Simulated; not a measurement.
# CsHgCl3, LDA: a self-consistent calculation at fixed positions

Program: an electronic-structure code (development build), plane waves with its own PAW datasets. The cell matches entry 1010121 of the Crystallography Open Database, at 0.999 times its volume per atom.

## Input

Lengths are in Å, energies in eV and positions fractional. Keys for the starting density, mixing and convergence are left out.

```yaml
crystal:
  lattice:
    - [5.438568, 0.0, 0.0]
    - [0.0, 5.438568, 0.0]
    - [0.0, 0.0, 5.438568]
  atoms:
    - { symbol: Cs, position: [0.0, 0.0, 0.0] }
    - { symbol: Hg, position: [0.5, 0.5, 0.5] }
    - { symbol: Cl, position: [0.0, 0.5, 0.5] }
    - { symbol: Cl, position: [0.5, 0.0, 0.5] }
    - { symbol: Cl, position: [0.5, 0.5, 0.0] }
kpoints:
  mp_grid: { grid: [4, 4, 4], shift: [0.0, 0.0, 0.0] }
magnetization:
  spin_polarized: false
scf:
  occupations: { method: gaussian, width: 0.2303 }
  lower_state_search: "off"
hamiltonian:
  pseudopotentials: { kind: paw }
  xc: lda
basis:
  ecutwfc: 420
```

## Result

- Free energy: -22165.2310 eV per cell, -4433.0462 eV per atom (its zero depends on the PAW datasets)
- Energy extrapolated to zero smearing: -22165.2264 eV per cell
- Valence electrons: 50
- k-points at the start of the run: 10
- Spin: not polarised

Electrons near each atom are the smooth valence density's integral over a sphere (radii in Å: Cs 1.40, Hg 1.40, Cl 1.28). The spheres may overlap, only waves up to 11 Å⁻¹ are summed, and the values aren't ionic charges.

| Atom | Electrons |
|---|---|
| Cs 1 | 6.65 |
| Hg 2 | 18.37 |
| Cl 3 | 6.11 |
| Cl 4 | 6.11 |
| Cl 5 | 6.11 |

Long-wave Fourier components of the smooth valence density, as its integral over the cell times exp(-iG·r), in electrons:

| h k l | d, Å | Re | Im |
|---|---|---|---|
| 0 0 1 | 5.439 | -16.5 | 0.00 |
| 0 1 0 | 5.439 | -16.5 | 0.00 |
| 1 0 0 | 5.439 | -16.5 | 0.00 |
| 0 1 1 | 3.846 | 14.4 | 0.00 |
| 0 1 -1 | 3.846 | 14.4 | 0.00 |
| 1 0 1 | 3.846 | 14.4 | 0.00 |
| 1 0 -1 | 3.846 | 14.4 | 0.00 |
| 1 1 0 | 3.846 | 14.4 | 0.00 |
| 1 -1 0 | 3.846 | 14.4 | 0.00 |
| 1 1 1 | 3.140 | 1.50 | 0.00 |
| 1 1 -1 | 3.140 | 1.50 | 0.00 |
| 1 -1 1 | 3.140 | 1.50 | 0.00 |
| 1 -1 -1 | 3.140 | 1.50 | 0.00 |
| 0 0 2 | 2.719 | 22.7 | 0.00 |

This state isn't known to be the ground state.
